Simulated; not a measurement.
# W4C2O6, r2SCAN: a self-consistent calculation at fixed positions

Program: an electronic-structure code (development build), plane waves with its own PAW datasets. The cell is a known structure type with other elements put in, at an estimated volume. It was generated, and needn't be a real material.

## Input

Lengths are in Å, energies in eV and positions fractional. Keys for the starting density, mixing and convergence are left out.

```yaml
crystal:
  lattice:
    - [4.17504198, 2.45725958, 0.0]
    - [4.17504198, -2.45725958, 0.0]
    - [1.15738463, 0.0, -5.50646659]
  atoms:
    - { symbol: W, position: [0.0, 0.0, 0.0] }
    - { symbol: W, position: [0.0, 0.0, 0.5] }
    - { symbol: W, position: [0.67125, 0.67125, 0.25216] }
    - { symbol: W, position: [0.32875, 0.32875, 0.74784] }
    - { symbol: C, position: [0.66454, 0.66454, 0.75113] }
    - { symbol: C, position: [0.33546, 0.33546, 0.24887] }
    - { symbol: O, position: [0.3952, 0.8083, 0.71333] }
    - { symbol: O, position: [0.1917, 0.6048, 0.28667] }
    - { symbol: O, position: [0.6048, 0.1917, 0.28667] }
    - { symbol: O, position: [0.8083, 0.3952, 0.71333] }
    - { symbol: O, position: [0.78941, 0.78941, 0.82528] }
    - { symbol: O, position: [0.21059, 0.21059, 0.17472] }
kpoints:
  mp_grid: { grid: [4, 4, 3], shift: [0.5, 0.5, 0.5] }
magnetization:
  spin_polarized: false
scf:
  occupations: { method: fermi_dirac, width: 0.0652 }
  lower_state_search: "off"
hamiltonian:
  pseudopotentials: { kind: paw }
  xc: r2scan
basis:
  ecutwfc: 500
```

## Result

- Free energy: -45473.5863 eV per cell, -3789.4655 eV per atom (its zero depends on the PAW datasets)
- Energy extrapolated to zero smearing: -45473.5227 eV per cell
- Valence electrons: 100
- k-points at the start of the run: 16
- Spin: not polarised

Electrons near each atom are the smooth valence density's integral over a sphere (radii in Å: W 1.40, C 1.06, O 0.95). The spheres may overlap, only waves up to 11 Å⁻¹ are summed, and the values aren't ionic charges.

| Atom | Electrons |
|---|---|
| W 1 | 12.76 |
| W 2 | 12.71 |
| W 3 | 12.39 |
| W 4 | 12.39 |
| C 5 | 7.39 |
| C 6 | 7.39 |
| O 7 | 6.28 |
| O 8 | 6.28 |
| O 9 | 6.28 |
| O 10 | 6.28 |
| O 11 | 6.23 |
| O 12 | 6.23 |

Long-wave Fourier components of the smooth valence density, as its integral over the cell times exp(-iG·r), in electrons:

| h k l | d, Å | Re | Im |
|---|---|---|---|
| 0 0 1 | 5.506 | -0.27 | 0.00 |
| 0 1 0 | 4.212 | 5.53 | 0.00 |
| 1 0 0 | 4.212 | 5.53 | 0.00 |
| 1 1 0 | 4.086 | 3.00 | 0.00 |
| 1 1 1 | 3.661 | -1.63 | 0.00 |
| 0 1 1 | 3.531 | 2.02 | 0.00 |
| 1 0 1 | 3.531 | 2.02 | 0.00 |
| 0 1 -1 | 3.186 | 2.54 | 0.00 |
| 1 0 -1 | 3.186 | 2.54 | 0.00 |
| 1 1 -1 | 2.999 | -8.37 | 0.00 |
| 0 0 2 | 2.753 | -23.1 | 0.00 |
| 1 1 2 | 2.538 | 11.1 | 0.00 |
| 1 -1 0 | 2.457 | 20.5 | 0.00 |
| 0 1 2 | 2.425 | 14.9 | 0.00 |

This state isn't known to be the ground state.
